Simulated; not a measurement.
# Rb2MoLaF6, a composed functional: a self-consistent calculation at fixed positions

Program: an electronic-structure code (development build), plane waves with its own PAW datasets. The cell is a known structure type with other elements put in, at an estimated volume. It was generated, and needn't be a real material.

## Input

Lengths are in Å, energies in eV and positions fractional. Keys for the starting density, mixing and convergence are left out.

```yaml
crystal:
  lattice:
    - [0.0, 4.380791, 4.380791]
    - [4.380791, 0.0, 4.380791]
    - [4.380791, 4.380791, 0.0]
  atoms:
    - { symbol: Rb, position: [0.25, 0.25, 0.25] }
    - { symbol: Rb, position: [0.75, 0.75, 0.75] }
    - { symbol: Mo, position: [0.0, 0.0, 0.0] }
    - { symbol: La, position: [0.5, 0.5, 0.5] }
    - { symbol: F, position: [0.765, 0.235, 0.235] }
    - { symbol: F, position: [0.235, 0.765, 0.235] }
    - { symbol: F, position: [0.235, 0.765, 0.765] }
    - { symbol: F, position: [0.765, 0.235, 0.765] }
    - { symbol: F, position: [0.235, 0.235, 0.765] }
    - { symbol: F, position: [0.765, 0.765, 0.235] }
kpoints:
  mp_grid: { grid: [4, 4, 4], shift: [0.0, 0.0, 0.0] }
magnetization:
  spin_polarized: false
scf:
  occupations: { method: fermi_dirac, width: 0.0688 }
  lower_state_search: "off"
hamiltonian:
  pseudopotentials: { kind: paw }
  xc: { exchange: { b88: 0.85, rpw86: 0.15 }, correlation: vwn5 }
basis:
  ecutwfc: 420
```

## Result

- Free energy: -22947.5850 eV per cell, -2294.7585 eV per atom (its zero depends on the PAW datasets)
- Energy extrapolated to zero smearing: -22947.5094 eV per cell
- Valence electrons: 85
- k-points at the start of the run: 8
- Spin: not polarised

Electrons near each atom are the smooth valence density's integral over a sphere (radii in Å: Rb 1.40, Mo 1.40, La 1.40, F 0.96). The spheres may overlap, only waves up to 11 Å⁻¹ are summed, and the values aren't ionic charges.

| Atom | Electrons |
|---|---|
| Rb 1 | 7.48 |
| Rb 2 | 7.48 |
| Mo 3 | 13.15 |
| La 4 | 8.46 |
| F 5 | 6.78 |
| F 6 | 6.78 |
| F 7 | 6.78 |
| F 8 | 6.78 |
| F 9 | 6.78 |
| F 10 | 6.78 |

Long-wave Fourier components of the smooth valence density, as its integral over the cell times exp(-iG·r), in electrons:

| h k l | d, Å | Re | Im |
|---|---|---|---|
| 0 0 1 | 5.059 | 7.47 | 0.00 |
| 0 1 0 | 5.059 | 7.47 | 0.00 |
| 1 0 0 | 5.059 | 7.47 | 0.00 |
| 1 1 1 | 5.059 | 7.47 | 0.00 |
| 0 1 1 | 4.381 | 18.0 | 0.00 |
| 1 0 1 | 4.381 | 18.0 | 0.00 |
| 1 1 0 | 4.381 | 18.0 | 0.00 |
| 0 1 -1 | 3.098 | 10.4 | 0.00 |
| 1 0 -1 | 3.098 | 10.4 | 0.00 |
| 1 1 2 | 3.098 | 10.4 | 0.00 |
| 1 2 1 | 3.098 | 10.4 | 0.00 |
| 1 -1 0 | 3.098 | 10.4 | 0.00 |
| 2 1 1 | 3.098 | 10.4 | 0.00 |
| 1 1 -1 | 2.642 | 2.60 | 0.00 |

This state isn't known to be the ground state.
